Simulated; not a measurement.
# La2O2S, r2SCAN: a self-consistent calculation at fixed positions

Program: an electronic-structure code (development build), plane waves with its own PAW datasets. The cell is a known structure type with other elements put in, at an estimated volume. It was generated, and needn't be a real material.

## Input

Lengths are in Å, energies in eV and positions fractional. Keys for the starting density, mixing and convergence are left out.

```yaml
crystal:
  lattice:
    - [2.018514, 3.496166, 0.0]
    - [-2.018514, 3.496166, 0.0]
    - [0.0, 0.0, 7.066288]
  atoms:
    - { symbol: La, position: [0.3333, 0.3334, 0.29] }
    - { symbol: La, position: [0.6667, 0.6666, 0.71] }
    - { symbol: O, position: [0.3333, 0.3334, 0.62] }
    - { symbol: O, position: [0.6667, 0.6666, 0.38] }
    - { symbol: S, position: [0.0, 0.0, 0.0] }
kpoints:
  mp_grid: { grid: [5, 5, 3], shift: [0.0, 0.0, 0.0] }
magnetization:
  spin_polarized: false
scf:
  occupations: { method: gaussian, width: 0.0965 }
  lower_state_search: "off"
hamiltonian:
  pseudopotentials: { kind: paw }
  xc: r2scan
basis:
  ecutwfc: 500
```

## Result

- Free energy: -14584.3402 eV per cell, -2916.8680 eV per atom (its zero depends on the PAW datasets)
- Energy extrapolated to zero smearing: -14584.3402 eV per cell
- Valence electrons: 40
- k-points at the start of the run: 24
- Spin: not polarised

Electrons near each atom are the smooth valence density's integral over a sphere (radii in Å: La 1.40, O 0.95, S 1.32). The spheres may overlap, only waves up to 11 Å⁻¹ are summed, and the values aren't ionic charges.

| Atom | Electrons |
|---|---|
| La 1 | 8.23 |
| La 2 | 8.23 |
| O 3 | 5.74 |
| O 4 | 5.74 |
| S 5 | 5.38 |

Long-wave Fourier components of the smooth valence density, as its integral over the cell times exp(-iG·r), in electrons:

| h k l | d, Å | Re | Im |
|---|---|---|---|
| 0 0 1 | 7.066 | -7.46 | 0.00 |
| 0 0 2 | 3.533 | -4.86 | 0.00 |
| 0 1 0 | 3.496 | -6.76 | 0.00 |
| 1 0 0 | 3.496 | -6.75 | 0.00 |
| 1 1 0 | 3.496 | -6.75 | 0.00 |
| 0 1 1 | 3.134 | 5.86 | 0.00 |
| 0 1 -1 | 3.134 | 9.16 | 0.00 |
| 1 0 1 | 3.134 | 5.85 | 0.00 |
| 1 0 -1 | 3.134 | 9.15 | 0.00 |
| 1 1 1 | 3.134 | 9.15 | 0.00 |
| 1 1 -1 | 3.134 | 5.85 | 0.00 |
| 0 1 2 | 2.485 | -0.57 | 0.00 |
| 0 1 -2 | 2.485 | 8.41 | 0.00 |
| 1 0 2 | 2.485 | -0.58 | 0.00 |

This state isn't known to be the ground state.
